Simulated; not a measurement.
# Rh4Ti4As4, r2SCAN: a self-consistent calculation at fixed positions

Program: an electronic-structure code (development build), plane waves with its own PAW datasets. The cell is strained, with displaced atoms. It was generated, and needn't be a real material.

## Input

Lengths are in Å, energies in eV and positions fractional. Keys for the starting density, mixing and convergence are left out.

```yaml
crystal:
  lattice:
    - [6.443555, -0.003919, 0.01499]
    - [-0.002361, 3.884106, 0.031291]
    - [0.017485, 0.060582, 7.544496]
  atoms:
    - { symbol: Rh, position: [0.854587, 0.226434, 0.02959] }
    - { symbol: Rh, position: [0.628376, 0.808873, 0.572396] }
    - { symbol: Rh, position: [0.354594, 0.257545, 0.426718] }
    - { symbol: Rh, position: [0.154026, 0.774094, 0.929892] }
    - { symbol: Ti, position: [0.02849, 0.239853, 0.690769] }
    - { symbol: Ti, position: [0.515978, 0.738896, 0.160521] }
    - { symbol: Ti, position: [0.460831, 0.226434, 0.835603] }
    - { symbol: Ti, position: [0.0054, 0.706224, 0.257325] }
    - { symbol: As, position: [0.262327, 0.241346, 0.122001] }
    - { symbol: As, position: [0.212219, 0.806419, 0.620833] }
    - { symbol: As, position: [0.712832, 0.226785, 0.367038] }
    - { symbol: As, position: [0.771751, 0.794963, 0.89451] }
kpoints:
  mp_grid: { grid: [3, 5, 3], shift: [0.0, 0.5, 0.5] }
magnetization:
  spin_polarized: false
scf:
  occupations: { method: fermi_dirac }
  lower_state_search: "off"
hamiltonian:
  pseudopotentials: { kind: paw }
  xc: r2scan
basis:
  ecutwfc: 500
```

## Result

- Free energy: -55143.5364 eV per cell, -4595.2947 eV per atom (its zero depends on the PAW datasets)
- Energy extrapolated to zero smearing: -55143.4377 eV per cell
- Valence electrons: 176
- k-points at the start of the run: 23
- Spin: not polarised

Electrons near each atom are the smooth valence density's integral over a sphere (radii in Å: Rh 1.40, Ti 1.40, As 1.40). The spheres may overlap, only waves up to 11 Å⁻¹ are summed, and the values aren't ionic charges.

| Atom | Electrons |
|---|---|
| Rh 1 | 16.91 |
| Rh 2 | 16.38 |
| Rh 3 | 16.56 |
| Rh 4 | 16.75 |
| Ti 5 | 11.20 |
| Ti 6 | 10.91 |
| Ti 7 | 10.84 |
| Ti 8 | 10.76 |
| As 9 | 14.69 |
| As 10 | 14.78 |
| As 11 | 14.50 |
| As 12 | 15.05 |

Long-wave Fourier components of the smooth valence density, as the integral over the cell of the density times exp(-iG·r), in electrons:

| h k l | d, Å | Re | Im |
|---|---|---|---|
| 0 0 1 | 7.544 | 9.93 | 1.32 |
| 1 0 0 | 6.444 | -0.92 | -5.37 |
| 1 0 1 | 4.911 | 21.8 | 9.42 |
| 1 0 -1 | 4.888 | 16.1 | -3.94 |
| 0 1 0 | 3.884 | 16.4 | -2.16 |
| 0 0 2 | 3.772 | 15.4 | -0.37 |
| 0 1 1 | 3.476 | -18.6 | 12.6 |
| 0 1 -1 | 3.431 | 16.9 | -7.00 |
| 1 -1 0 | 3.328 | 1.19 | -2.31 |
| 1 1 0 | 3.324 | -4.97 | 8.95 |
| 1 0 2 | 3.262 | -19.8 | 0.81 |
| 1 0 -2 | 3.249 | 11.2 | 8.19 |
| 2 0 0 | 3.222 | -20.5 | -6.25 |
| 1 1 1 | 3.060 | 10.4 | 1.89 |

This state isn't known to be the ground state.
